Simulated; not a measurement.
# F8Li4Cs4, PBE: a self-consistent calculation at fixed positions

Program: an electronic-structure code (development build), plane waves with its own PAW datasets. The cell matches entry 4343820 of the Crystallography Open Database, at 0.979 times its volume per atom.

## Input

Lengths are in Å, energies in eV and positions fractional. Keys for the starting density, mixing and convergence are left out.

```yaml
crystal:
  lattice:
    - [5.96726, 0.0, 0.0]
    - [2.98363, -5.778611, 0.0]
    - [0.114818, 0.0, -8.121014]
  atoms:
    - { symbol: F, position: [0.663, 0.674, 0.75] }
    - { symbol: F, position: [0.337, 0.326, 0.25] }
    - { symbol: Li, position: [0.459, 0.582, 0.638] }
    - { symbol: Li, position: [0.959, 0.582, 0.862] }
    - { symbol: Li, position: [0.541, 0.418, 0.362] }
    - { symbol: Li, position: [0.041, 0.418, 0.138] }
    - { symbol: Cs, position: [0.6617, 0.1822, 0.9275] }
    - { symbol: Cs, position: [0.1561, 0.1822, 0.5725] }
    - { symbol: Cs, position: [0.3383, 0.8178, 0.0725] }
    - { symbol: Cs, position: [0.8439, 0.8178, 0.4275] }
    - { symbol: F, position: [0.151, 0.698, 0.75] }
    - { symbol: F, position: [0.849, 0.302, 0.25] }
    - { symbol: F, position: [0.601, 0.286, 0.577] }
    - { symbol: F, position: [0.113, 0.286, 0.923] }
    - { symbol: F, position: [0.399, 0.714, 0.423] }
    - { symbol: F, position: [0.887, 0.714, 0.077] }
kpoints:
  mp_grid: { grid: [4, 3, 3], shift: [0.5, 0.0, 0.5] }
magnetization:
  spin_polarized: false
scf:
  occupations: { method: fermi_dirac }
  lower_state_search: "off"
hamiltonian:
  pseudopotentials: { kind: paw }
  xc: pbe
basis:
  ecutwfc: 420
```

## Result

- Free energy: -29991.1153 eV per cell, -1874.4447 eV per atom (its zero depends on the PAW datasets)
- Energy extrapolated to zero smearing: -29991.1153 eV per cell
- Valence electrons: 104
- k-points at the start of the run: 18
- Spin: not polarised

Electrons near each atom are the smooth valence density's integral over a sphere (radii in Å: F 0.96, Li 1.40, Cs 1.40). The spheres may overlap, only waves up to 11 Å⁻¹ are summed, and the values aren't ionic charges.

| Atom | Electrons |
|---|---|
| F 1 | 6.71 |
| F 2 | 6.71 |
| Li 3 | 4.37 |
| Li 4 | 4.37 |
| Li 5 | 4.37 |
| Li 6 | 4.37 |
| Cs 7 | 6.71 |
| Cs 8 | 6.71 |
| Cs 9 | 6.71 |
| Cs 10 | 6.71 |
| F 11 | 6.70 |
| F 12 | 6.70 |
| F 13 | 6.73 |
| F 14 | 6.73 |
| F 15 | 6.73 |
| F 16 | 6.73 |

Long-wave Fourier components of the smooth valence density, as its integral over the cell times exp(-iG·r), in electrons:

| h k l | d, Å | Re | Im |
|---|---|---|---|
| 0 1 0 | 5.779 | -14.5 | 0.00 |
| 1 0 0 | 5.302 | 0.58 | 0.00 |
| 1 1 0 | 5.302 | 0.58 | 0.00 |
| 0 1 1 | 4.708 | -6.76 | 0.00 |
| 0 1 -1 | 4.708 | 6.76 | 0.00 |
| 1 0 1 | 4.465 | 13.0 | 0.00 |
| 1 1 1 | 4.465 | -13.0 | 0.00 |
| 1 0 -1 | 4.414 | 13.6 | 0.00 |
| 1 1 -1 | 4.414 | -13.6 | 0.00 |
| 0 0 2 | 4.061 | -0.67 | 0.00 |
| 0 1 2 | 3.322 | 11.0 | 0.00 |
| 0 1 -2 | 3.322 | 11.0 | 0.00 |
| 1 0 2 | 3.243 | -0.19 | 0.00 |
| 1 1 2 | 3.243 | -0.19 | 0.00 |

This state isn't known to be the ground state.
